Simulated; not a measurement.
# Co2O4, LDA +U: a self-consistent calculation at fixed positions

Program: an electronic-structure code (development build), plane waves with its own PAW datasets. The cell is a known structure type with other elements put in, at an estimated volume. It was generated, and needn't be a real material.

## Input

Lengths are in Å, energies in eV and positions fractional. Keys for the starting density, mixing and convergence are left out.

```yaml
crystal:
  lattice:
    - [4.53184123, 0.0, 0.0]
    - [0.0, 4.53184123, 0.0]
    - [0.0, 0.0, 2.97901343]
  atoms:
    - { symbol: Co, position: [0.0, 0.0, 0.0], spin: 5.0 }
    - { symbol: Co, position: [0.5, 0.5, 0.5], spin: 5.0 }
    - { symbol: O, position: [0.304, 0.304, 0.0] }
    - { symbol: O, position: [0.696, 0.696, 0.0] }
    - { symbol: O, position: [0.804, 0.196, 0.5] }
    - { symbol: O, position: [0.196, 0.804, 0.5] }
kpoints:
  mp_grid: { grid: [4, 4, 6], shift: [0.0, 0.0, 0.0] }
magnetization:
  spin_polarized: true
scf:
  occupations: { method: fermi_dirac }
hamiltonian:
  pseudopotentials: { kind: paw }
  xc: lda
  hubbard:
    projectors: all-electron-ortho-atomic
    sites: [{ species: Co, l: d, u_eff: 3.65 }]
basis:
  ecutwfc: 420
```

## Result

- Free energy: -12335.8043 eV per cell, -2055.9674 eV per atom (its zero depends on the PAW datasets)
- Energy extrapolated to zero smearing: -12335.7610 eV per cell
- Valence electrons: 58
- k-points at the start of the run: 24
- Spin: collinear
- Total spin moment of the cell: about 2.0 μB

Electrons near each atom are the smooth valence density's integral over a sphere (radii in Å: Co 1.39, O 0.95). The spheres may overlap, only waves up to 11 Å⁻¹ are summed, and the values aren't ionic charges. The spin moments are the program's own, from other spheres that don't overlap.

| Atom | Electrons | Spin moment, μB |
|---|---|---|
| Co 1 | 17.38 | 0.33 |
| Co 2 | 17.38 | 0.33 |
| O 3 | 5.50 | 0.30 |
| O 4 | 5.50 | 0.30 |
| O 5 | 5.50 | 0.30 |
| O 6 | 5.50 | 0.30 |

Long-wave Fourier components of the smooth valence density, as the integral over the cell of the density times exp(-iG·r), in electrons:

| h k l | d, Å | Re | Im |
|---|---|---|---|
| 1 1 0 | 3.204 | 27.5 | 0.00 |
| 1 -1 0 | 3.204 | 27.5 | 0.00 |
| 0 1 1 | 2.489 | 17.3 | 0.00 |
| 0 1 -1 | 2.489 | 17.3 | 0.00 |
| 1 0 1 | 2.489 | 17.3 | 0.00 |
| 1 0 -1 | 2.489 | 17.3 | 0.00 |
| 0 2 0 | 2.266 | 10.4 | 0.00 |
| 2 0 0 | 2.266 | 10.4 | 0.00 |
| 1 1 1 | 2.182 | -11.6 | 0.00 |
| 1 1 -1 | 2.182 | -11.6 | 0.00 |
| 1 -1 1 | 2.182 | 11.6 | 0.00 |
| 1 -1 -1 | 2.182 | 11.6 | 0.00 |
| 1 2 0 | 2.027 | 7.10 | 0.00 |
| 1 -2 0 | 2.027 | -7.10 | 0.00 |

This state isn't known to be the ground state.
